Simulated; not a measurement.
# BaMg4Ge3, a composed functional: a self-consistent calculation at fixed positions

Program: an electronic-structure code (development build), plane waves with its own PAW datasets. The cell is a known structure type with other elements put in, at an estimated volume. It was generated, and needn't be a real material.

## Input

Lengths are in Å, energies in eV and positions fractional. Keys for the starting density, mixing and convergence are left out.

```yaml
crystal:
  lattice:
    - [4.743351, 0.0, 0.0]
    - [0.0, 4.743351, 0.0]
    - [0.0, 0.0, 8.861317]
  atoms:
    - { symbol: Ba, position: [0.0, 0.0, 0.0] }
    - { symbol: Mg, position: [0.0, 0.5, 0.3176] }
    - { symbol: Mg, position: [0.5, 0.0, 0.3176] }
    - { symbol: Mg, position: [0.0, 0.5, 0.6824] }
    - { symbol: Mg, position: [0.5, 0.0, 0.6824] }
    - { symbol: Ge, position: [0.0, 0.0, 0.5] }
    - { symbol: Ge, position: [0.5, 0.5, 0.1427] }
    - { symbol: Ge, position: [0.5, 0.5, 0.8573] }
kpoints:
  mp_grid: { grid: [4, 4, 2], shift: [0.5, 0.5, 0.5] }
magnetization:
  spin_polarized: false
scf:
  occupations: { method: fermi_dirac, width: 0.1305 }
  lower_state_search: "off"
hamiltonian:
  pseudopotentials: { kind: paw }
  xc:
    exchange: { pbe: { weight: 1.0, kappa: 0.833, mu: 0.11 } }
    correlation: pbe
basis:
  ecutwfc: 420
```

## Result

- Free energy: -26195.6739 eV per cell, -3274.4592 eV per atom (its zero depends on the PAW datasets)
- Energy extrapolated to zero smearing: -26195.6414 eV per cell
- Valence electrons: 92
- k-points at the start of the run: 3
- Spin: not polarised

Electrons near each atom are the smooth valence density's integral over a sphere (radii in Å: Ba 1.40, Mg 1.40, Ge 1.40). The spheres may overlap, only waves up to 11 Å⁻¹ are summed, and the values aren't ionic charges.

| Atom | Electrons |
|---|---|
| Ba 1 | 7.39 |
| Mg 2 | 8.87 |
| Mg 3 | 8.87 |
| Mg 4 | 8.87 |
| Mg 5 | 8.87 |
| Ge 6 | 12.90 |
| Ge 7 | 12.93 |
| Ge 8 | 12.93 |

Long-wave Fourier components of the smooth valence density, as the integral over the cell of the density times exp(-iG·r), in electrons:

| h k l | d, Å | Re | Im |
|---|---|---|---|
| 0 0 1 | 8.861 | -3.59 | 0.00 |
| 0 1 0 | 4.743 | -5.70 | 0.00 |
| 1 0 0 | 4.743 | -5.70 | 0.00 |
| 0 0 2 | 4.431 | -9.49 | 0.00 |
| 0 1 1 | 4.182 | -20.1 | 0.00 |
| 0 1 -1 | 4.182 | -20.1 | 0.00 |
| 1 0 1 | 4.182 | -20.1 | 0.00 |
| 1 0 -1 | 4.182 | -20.1 | 0.00 |
| 1 1 0 | 3.354 | 5.30 | 0.00 |
| 1 -1 0 | 3.354 | 5.30 | 0.00 |
| 0 1 2 | 3.238 | 18.5 | 0.00 |
| 0 1 -2 | 3.238 | 18.5 | 0.00 |
| 1 0 2 | 3.238 | 18.5 | 0.00 |
| 1 0 -2 | 3.238 | 18.5 | 0.00 |

This state isn't known to be the ground state.
